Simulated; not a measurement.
# Cr, PBE: a self-consistent calculation at fixed positions

Program: an electronic-structure code (development build), plane waves with its own PAW datasets. The cell is a known structure type with other elements put in, then strained and with its atoms displaced. It was generated, and needn't be a real material.

## Input

Lengths are in Å, energies in eV and positions fractional. Keys for the starting density, mixing and convergence are left out.

```yaml
crystal:
  lattice:
    - [-0.009772, 1.910598, 1.946858]
    - [1.871664, 0.047663, 1.889423]
    - [1.859299, 1.840798, 0.060027]
  atoms:
    - { symbol: Cr, position: [0.005797, 0.926295, 0.078458] }
kpoints:
  mp_grid: { grid: [8, 8, 8], shift: [0.0, 0.5, 0.5] }
magnetization:
  spin_polarized: false
scf:
  occupations: { method: fermi_dirac, width: 0.1026 }
  lower_state_search: "off"
hamiltonian:
  pseudopotentials: { kind: paw }
  xc: pbe
basis:
  ecutwfc: 420
```

## Result

- Free energy: -3377.3093 eV per cell, -3377.3093 eV per atom (its zero depends on the PAW datasets)
- Energy extrapolated to zero smearing: -3377.2781 eV per cell
- Valence electrons: 14
- k-points at the start of the run: 256
- Spin: not polarised

Electrons near each atom are the smooth valence density's integral over a sphere (radii in Å: Cr 1.40). The spheres may overlap, only waves up to 11 Å⁻¹ are summed, and the values aren't ionic charges.

| Atom | Electrons |
|---|---|
| Cr 1 | 13.62 |

Long-wave Fourier components of the smooth valence density, as its integral over the cell times exp(-iG·r), in electrons:

| h k l | d, Å | Re | Im |
|---|---|---|---|
| 1 0 0 | 2.212 | 7.27 | -0.27 |
| 1 1 1 | 2.196 | 7.20 | -0.48 |
| 0 1 0 | 2.123 | 6.22 | 3.11 |
| 0 0 1 | 2.104 | 6.06 | -3.26 |
| 1 1 0 | 1.885 | 5.55 | 2.52 |
| 0 1 1 | 1.870 | 6.04 | -0.18 |
| 1 0 1 | 1.849 | 5.14 | -3.01 |
| 2 1 1 | 1.364 | 3.76 | -0.39 |
| 1 2 1 | 1.329 | 3.31 | 1.39 |
| 1 0 -1 | 1.327 | 3.21 | 1.58 |
| 1 -1 0 | 1.323 | 3.13 | -1.71 |
| 1 1 2 | 1.307 | 2.95 | -1.85 |
| 0 1 -1 | 1.280 | 1.92 | 2.72 |
| 2 1 0 | 1.155 | 2.34 | 0.96 |

This state isn't known to be the ground state.
